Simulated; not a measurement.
# Au6In2, PBE: a self-consistent calculation at fixed positions

Program: an electronic-structure code (development build), plane waves with its own PAW datasets. The cell is strained, with displaced atoms. It was generated, and needn't be a real material.

## Input

Lengths are in Å, energies in eV and positions fractional. Keys for the starting density, mixing and convergence are left out.

```yaml
crystal:
  lattice:
    - [5.996493, 0.06974, 0.016345]
    - [0.056444, 4.847656, -0.023948]
    - [0.014405, -0.026077, 5.201308]
  atoms:
    - { symbol: Au, position: [0.034244, 0.506238, 0.646189] }
    - { symbol: Au, position: [0.532972, 0.001511, 0.387103] }
    - { symbol: In, position: [0.979086, 0.002492, 0.328286] }
    - { symbol: In, position: [0.518383, 0.489676, 0.656153] }
    - { symbol: Au, position: [0.259124, 0.026093, 0.818406] }
    - { symbol: Au, position: [0.755909, 0.991302, 0.793214] }
    - { symbol: Au, position: [0.774967, 0.504173, 0.144264] }
    - { symbol: Au, position: [0.243218, 0.504032, 0.129398] }
kpoints:
  mp_grid: { grid: [3, 4, 4], shift: [0.5, 0.0, 0.5] }
magnetization:
  spin_polarized: false
scf:
  occupations: { method: fermi_dirac, width: 0.0105 }
  lower_state_search: "off"
hamiltonian:
  pseudopotentials: { kind: paw }
  xc: pbe
basis:
  ecutwfc: 420
```

## Result

- Free energy: -90091.5466 eV per cell, -11261.4433 eV per atom (its zero depends on the PAW datasets)
- Energy extrapolated to zero smearing: -90091.5458 eV per cell
- Valence electrons: 140
- k-points at the start of the run: 24
- Spin: not polarised

Electrons near each atom are the smooth valence density's integral over a sphere (radii in Å: Au 1.40, In 1.40). The spheres may overlap, only waves up to 11 Å⁻¹ are summed, and the values aren't ionic charges.

| Atom | Electrons |
|---|---|
| Au 1 | 17.85 |
| Au 2 | 17.96 |
| In 3 | 11.49 |
| In 4 | 11.48 |
| Au 5 | 17.84 |
| Au 6 | 17.94 |
| Au 7 | 17.82 |
| Au 8 | 17.80 |

Long-wave Fourier components of the smooth valence density, as its integral over the cell times exp(-iG·r), in electrons:

| h k l | d, Å | Re | Im |
|---|---|---|---|
| 1 0 0 | 5.995 | 2.93 | 2.40 |
| 0 0 1 | 5.201 | -0.82 | 7.50 |
| 0 1 0 | 4.846 | -0.20 | -1.25 |
| 1 0 1 | 3.940 | 8.93 | -2.72 |
| 1 0 -1 | 3.918 | 0.01 | -6.76 |
| 1 1 0 | 3.813 | -15.2 | 7.67 |
| 1 -1 0 | 3.727 | -9.51 | 4.93 |
| 0 1 -1 | 3.564 | -11.3 | -11.2 |
| 0 1 1 | 3.528 | -7.98 | 10.9 |
| 1 1 -1 | 3.081 | 6.49 | -2.02 |
| 1 1 1 | 3.069 | 4.30 | -7.38 |
| 1 -1 1 | 3.046 | 8.19 | -1.81 |
| 1 -1 -1 | 3.013 | 6.77 | -5.51 |
| 2 0 0 | 2.998 | -10.2 | -4.56 |

This state isn't known to be the ground state.
